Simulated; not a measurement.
# PbF3Cs, LDA: a self-consistent calculation at fixed positions

Program: an electronic-structure code (development build), plane waves with its own PAW datasets. The cell matches entry 1542035 of the Crystallography Open Database, at 0.986 times its volume per atom.

## Input

Lengths are in Å, energies in eV and positions fractional. Keys for the starting density, mixing and convergence are left out.

```yaml
crystal:
  lattice:
    - [4.77692273, 0.0, 0.0]
    - [0.0, 4.77692273, 0.0]
    - [0.0, 0.0, 4.77692273]
  atoms:
    - { symbol: Pb, position: [0.0, 0.0, 0.0] }
    - { symbol: F, position: [0.5, 0.0, 0.0] }
    - { symbol: F, position: [0.0, 0.5, 0.0] }
    - { symbol: F, position: [0.0, 0.0, 0.5] }
    - { symbol: Cs, position: [0.5, 0.5, 0.5] }
kpoints:
  mp_grid: { grid: [4, 4, 4], shift: [0.5, 0.5, 0.5] }
magnetization:
  spin_polarized: false
scf:
  occupations: { method: fermi_dirac }
  lower_state_search: "off"
hamiltonian:
  pseudopotentials: { kind: paw }
  xc: lda
basis:
  ecutwfc: 420
```

## Result

- Free energy: -19492.5035 eV per cell, -3898.5007 eV per atom (its zero depends on the PAW datasets)
- Energy extrapolated to zero smearing: -19492.5035 eV per cell
- Valence electrons: 44
- k-points at the start of the run: 4
- Spin: not polarised

Electrons near each atom are the smooth valence density's integral over a sphere (radii in Å: Pb 1.40, F 0.96, Cs 1.40). The spheres may overlap, only waves up to 11 Å⁻¹ are summed, and the values aren't ionic charges.

| Atom | Electrons |
|---|---|
| Pb 1 | 11.88 |
| F 2 | 6.65 |
| F 3 | 6.65 |
| F 4 | 6.65 |
| Cs 5 | 6.66 |

Long-wave Fourier components of the smooth valence density, as its integral over the cell times exp(-iG·r), in electrons:

| h k l | d, Å | Re | Im |
|---|---|---|---|
| 0 0 1 | 4.777 | 11.3 | 0.00 |
| 0 1 0 | 4.777 | 11.3 | 0.00 |
| 1 0 0 | 4.777 | 11.3 | 0.00 |
| 0 1 1 | 3.378 | 6.17 | 0.00 |
| 0 1 -1 | 3.378 | 6.17 | 0.00 |
| 1 0 1 | 3.378 | 6.17 | 0.00 |
| 1 0 -1 | 3.378 | 6.17 | 0.00 |
| 1 1 0 | 3.378 | 6.17 | 0.00 |
| 1 -1 0 | 3.378 | 6.17 | 0.00 |
| 1 1 1 | 2.758 | -11.4 | 0.00 |
| 1 1 -1 | 2.758 | -11.4 | 0.00 |
| 1 -1 1 | 2.758 | -11.4 | 0.00 |
| 1 -1 -1 | 2.758 | -11.4 | 0.00 |
| 0 0 2 | 2.389 | 21.5 | 0.00 |

This state isn't known to be the ground state.
